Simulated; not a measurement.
# CRh2B2Ce, PBE +U with spin-orbit coupling: a self-consistent calculation at fixed positions

Program: an electronic-structure code (development build), plane waves with its own PAW datasets. The cell is strained, with displaced atoms. It was generated, and needn't be a real material.

## Input

Lengths are in Å, energies in eV and positions fractional. Keys for the starting density, mixing and convergence are left out.

```yaml
crystal:
  lattice:
    - [-0.024747, 3.921369, 0.030096]
    - [3.86241, -0.024747, -0.035936]
    - [1.966409, 1.908465, -5.293696]
  atoms:
    - { symbol: C, position: [0.981279, 0.00563, 0.008386] }
    - { symbol: Rh, position: [0.741794, 0.247515, 0.496362], spin: 1, spin_axis: [0.32989, 0.32016, -0.88807] }
    - { symbol: Rh, position: [0.256637, 0.757401, 0.493153], spin: 1, spin_axis: [0.32989, 0.32016, -0.88807] }
    - { symbol: B, position: [0.166719, 0.145375, 0.698338] }
    - { symbol: B, position: [0.851468, 0.855711, 0.295985] }
    - { symbol: Ce, position: [0.507262, 0.49637, 1.5e-05], spin: 1, spin_axis: [0.32989, 0.32016, -0.88807] }
kpoints:
  mp_grid: { grid: [5, 5, 4], shift: [0.5, 0.0, 0.0] }
magnetization:
  noncollinear: true
  spin_orbit: true
scf:
  occupations: { method: cold, width: 0.2975 }
hamiltonian:
  pseudopotentials: { kind: paw_fr }
  xc: pbe
  hubbard:
    projectors: all-electron-ortho-atomic
    sites:
      - { species: Ce, l: f, u: 7.03, j: 0.65 }
      - { species: Rh, l: d, u: 4.19, j: 0.95 }
basis:
  ecutwfc: 420
```

## Result

- Free energy: -19951.6049 eV per cell, -3325.2675 eV per atom (its zero depends on the PAW datasets)
- Energy extrapolated to zero smearing: -19951.6150 eV per cell
- Valence electrons: 56
- k-points at the start of the run: 100
- Spin: spinor wavefunctions
- Total spin moment of the cell: about (0.0, 0.0, 0.0) μB

Electrons near each atom are the smooth valence density's integral over a sphere (radii in Å: C 1.06, Rh 1.40, B 1.15, Ce 1.40). The spheres may overlap, only waves up to 11 Å⁻¹ are summed, and the values aren't ionic charges. The spin moments are the program's own, under a smooth weight round each atom that overlaps its neighbours', so an atom can show some of a neighbour's spin and they needn't add up to the total.

| Atom | Electrons | Spin moment (x, y, z), μB |
|---|---|---|
| C 1 | 4.00 | 0.00, 0.00, 0.00 |
| Rh 2 | 16.63 | 0.00, 0.00, 0.00 |
| Rh 3 | 16.63 | 0.00, 0.00, 0.00 |
| B 4 | 3.05 | 0.00, 0.00, 0.00 |
| B 5 | 3.29 | 0.00, 0.00, 0.00 |
| Ce 6 | 9.27 | 0.00, 0.00, 0.01 |

Eigenvalues of the Hubbard occupation matrices (spin and orbital together):

- Rh 2 4d: 0.75 0.75 0.83 0.83 0.85 0.85 0.86 0.86 0.88 0.88
- Rh 3 4d: 0.75 0.75 0.84 0.84 0.84 0.84 0.86 0.86 0.88 0.88
- Ce 6 4f: 0.00 0.00 0.00 0.00 0.00 0.00 0.01 0.01 0.01 0.01 0.01 0.01 0.01 0.99

Long-wave Fourier components of the smooth valence density, as its integral over the cell times exp(-iG·r), in electrons:

| h k l | d, Å | Re | Im |
|---|---|---|---|
| 0 0 1 | 5.290 | -18.6 | -1.17 |
| 1 0 0 | 3.695 | -2.52 | 0.53 |
| 1 0 1 | 3.659 | -0.08 | 0.41 |
| 0 1 1 | 3.649 | -1.77 | -0.39 |
| 0 1 0 | 3.607 | -0.26 | -0.25 |
| 1 -1 0 | 2.769 | -11.6 | -0.48 |
| 1 1 1 | 2.734 | -11.5 | -0.58 |
| 0 0 2 | 2.645 | 23.0 | 0.94 |
| 1 0 -1 | 2.642 | -2.49 | 0.67 |
| 0 1 2 | 2.628 | -3.31 | -0.45 |
| 1 0 2 | 2.603 | -3.84 | 0.16 |
| 0 1 -1 | 2.581 | -4.06 | 0.06 |
| 1 -1 -1 | 2.477 | 22.1 | 0.05 |
| 1 1 2 | 2.431 | 21.6 | 0.84 |

This state isn't known to be the ground state. An open f shell has many self-consistent states, and a run often ends in a higher one.
